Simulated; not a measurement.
# Pb2Tl4Zr2Se8, r2SCAN: a self-consistent calculation at fixed positions

Program: an electronic-structure code (development build), plane waves with its own PAW datasets. The cell is a known structure type with other elements put in, then strained and with its atoms displaced. It was generated, and needn't be a real material.

## Input

Lengths are in Å, energies in eV and positions fractional. Keys for the starting density, mixing and convergence are left out.

```yaml
crystal:
  lattice:
    - [-0.074429, 8.305138, -0.064897]
    - [7.858241, -4.222622, -0.045229]
    - [2.304562, 0.030403, -6.411865]
  atoms:
    - { symbol: Pb, position: [0.641645, 0.016411, 0.754169] }
    - { symbol: Pb, position: [0.349521, 0.998107, 0.257915] }
    - { symbol: Tl, position: [0.606025, 0.504832, 0.764283] }
    - { symbol: Tl, position: [0.122669, 0.507225, 0.716802] }
    - { symbol: Tl, position: [0.393661, 0.518827, 0.206138] }
    - { symbol: Tl, position: [0.895753, 0.515574, 0.266596] }
    - { symbol: Zr, position: [0.127147, 0.996016, 0.75278] }
    - { symbol: Zr, position: [0.897055, 0.002431, 0.243767] }
    - { symbol: Se, position: [0.217728, 0.190626, 0.036143] }
    - { symbol: Se, position: [0.01017, 0.797602, 0.505335] }
    - { symbol: Se, position: [0.771407, 0.809797, 0.991868] }
    - { symbol: Se, position: [0.0101, 0.197503, 0.48234] }
    - { symbol: Se, position: [0.469062, 0.239873, 0.524829] }
    - { symbol: Se, position: [0.217588, 0.76403, 0.968466] }
    - { symbol: Se, position: [0.54351, 0.763797, 0.477048] }
    - { symbol: Se, position: [0.756915, 0.212745, 0.043968] }
kpoints:
  mp_grid: { grid: [3, 3, 3], shift: [0.5, 0.5, 0.5] }
magnetization:
  spin_polarized: false
scf:
  occupations: { method: fermi_dirac }
  lower_state_search: "off"
hamiltonian:
  pseudopotentials: { kind: paw }
  xc: r2scan
basis:
  ecutwfc: 500
```

## Result

- Free energy: -121904.5475 eV per cell, -7619.0342 eV per atom (its zero depends on the PAW datasets)
- Energy extrapolated to zero smearing: -121904.5462 eV per cell
- Valence electrons: 232
- k-points at the start of the run: 14
- Spin: not polarised

Electrons near each atom are the smooth valence density's integral over a sphere (radii in Å: Pb 1.40, Tl 1.40, Zr 1.40, Se 1.40). The spheres may overlap, only waves up to 11 Å⁻¹ are summed, and the values aren't ionic charges.

| Atom | Electrons |
|---|---|
| Pb 1 | 11.93 |
| Pb 2 | 12.02 |
| Tl 3 | 11.25 |
| Tl 4 | 11.21 |
| Tl 5 | 11.24 |
| Tl 6 | 11.23 |
| Zr 7 | 9.92 |
| Zr 8 | 10.07 |
| Se 9 | 15.31 |
| Se 10 | 15.25 |
| Se 11 | 15.22 |
| Se 12 | 15.20 |
| Se 13 | 15.07 |
| Se 14 | 15.14 |
| Se 15 | 15.09 |
| Se 16 | 15.08 |

Long-wave Fourier components of the smooth valence density, as its integral over the cell times exp(-iG·r), in electrons:

| h k l | d, Å | Re | Im |
|---|---|---|---|
| 0 1 0 | 7.332 | 26.6 | 2.74 |
| 1 -1 0 | 7.295 | 13.9 | -1.30 |
| 1 0 0 | 7.157 | 9.10 | -2.79 |
| 0 0 1 | 6.388 | -0.02 | -4.41 |
| 0 1 1 | 5.949 | -2.08 | -1.59 |
| 1 0 1 | 5.271 | 1.27 | -2.30 |
| 1 -1 -1 | 5.236 | -8.77 | 6.03 |
| 1 -1 1 | 4.467 | -4.15 | 0.04 |
| 1 0 -1 | 4.383 | 3.39 | 5.30 |
| 1 -2 0 | 4.254 | 6.00 | -0.64 |
| 1 1 0 | 4.172 | 5.53 | 3.25 |
| 0 1 -1 | 4.154 | 8.36 | 2.83 |
| 2 -1 0 | 4.152 | -21.1 | -2.24 |
| 1 -2 -1 | 4.149 | -1.28 | 2.42 |

This state isn't known to be the ground state.
